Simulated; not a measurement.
# Ni5Ce2B4, PBE: a self-consistent calculation at fixed positions

Program: an electronic-structure code (development build), plane waves with its own PAW datasets. The cell is a known structure type with other elements put in, then strained and with its atoms displaced. It was generated, and needn't be a real material.

## Input

Lengths are in Å, energies in eV and positions fractional. Keys for the starting density, mixing and convergence are left out.

```yaml
crystal:
  lattice:
    - [0.005362, 5.61775, -0.030644]
    - [4.983413, -2.804003, 0.057963]
    - [1.147428, 2.842001, -5.643352]
  atoms:
    - { symbol: Ni, position: [0.46907, 0.298271, 0.866353] }
    - { symbol: Ni, position: [0.037368, 0.703223, 0.137811] }
    - { symbol: Ni, position: [0.529149, 0.702303, 0.141735] }
    - { symbol: Ni, position: [0.961887, 0.289597, 0.860397] }
    - { symbol: Ce, position: [0.076957, 0.828053, 0.670451] }
    - { symbol: Ce, position: [0.927785, 0.173304, 0.333433] }
    - { symbol: B, position: [0.381399, 0.59963, 0.841976] }
    - { symbol: B, position: [0.623548, 0.394791, 0.153703] }
    - { symbol: B, position: [0.460219, 0.063682, 0.13774] }
    - { symbol: B, position: [0.546005, 0.942558, 0.853972] }
    - { symbol: Ni, position: [0.493517, 0.505063, 0.503028] }
kpoints:
  mp_grid: { grid: [4, 4, 3], shift: [0.5, 0.0, 0.0] }
magnetization:
  spin_polarized: false
scf:
  occupations: { method: fermi_dirac }
  lower_state_search: "off"
hamiltonian:
  pseudopotentials: { kind: paw }
  xc: pbe
basis:
  ecutwfc: 420
```

## Result

- Free energy: -42977.3286 eV per cell, -3907.0299 eV per atom (its zero depends on the PAW datasets)
- Energy extrapolated to zero smearing: -42977.0874 eV per cell
- Valence electrons: 126
- k-points at the start of the run: 24
- Spin: not polarised

Electrons near each atom are the smooth valence density's integral over a sphere (radii in Å: Ni 1.38, Ce 1.40, B 1.15). The spheres may overlap, only waves up to 11 Å⁻¹ are summed, and the values aren't ionic charges.

| Atom | Electrons |
|---|---|
| Ni 1 | 17.78 |
| Ni 2 | 17.73 |
| Ni 3 | 17.72 |
| Ni 4 | 17.77 |
| Ce 5 | 9.26 |
| Ce 6 | 9.25 |
| B 7 | 2.98 |
| B 8 | 3.00 |
| B 9 | 3.04 |
| B 10 | 2.98 |
| Ni 11 | 17.67 |

Long-wave Fourier components of the smooth valence density, as its integral over the cell times exp(-iG·r), in electrons:

| h k l | d, Å | Re | Im |
|---|---|---|---|
| 0 0 1 | 5.637 | 23.2 | 0.11 |
| 0 1 0 | 4.894 | -26.2 | 0.15 |
| 1 0 1 | 4.653 | 10.9 | 0.77 |
| 1 -1 0 | 4.619 | 12.9 | 1.55 |
| 1 -1 1 | 4.340 | -10.3 | -1.28 |
| 1 0 0 | 4.311 | -9.96 | -0.80 |
| 0 1 1 | 4.104 | 32.7 | -0.63 |
| 0 1 -1 | 3.389 | -29.1 | -1.34 |
| 1 0 2 | 3.139 | -21.2 | -0.26 |
| 1 -1 -1 | 3.107 | -19.9 | -2.02 |
| 1 -1 2 | 2.860 | 3.10 | -0.06 |
| 1 1 1 | 2.854 | -19.4 | 1.42 |
| 1 -2 0 | 2.846 | -20.8 | -0.45 |
| 1 0 -1 | 2.836 | 3.74 | 0.22 |

This state isn't known to be the ground state.
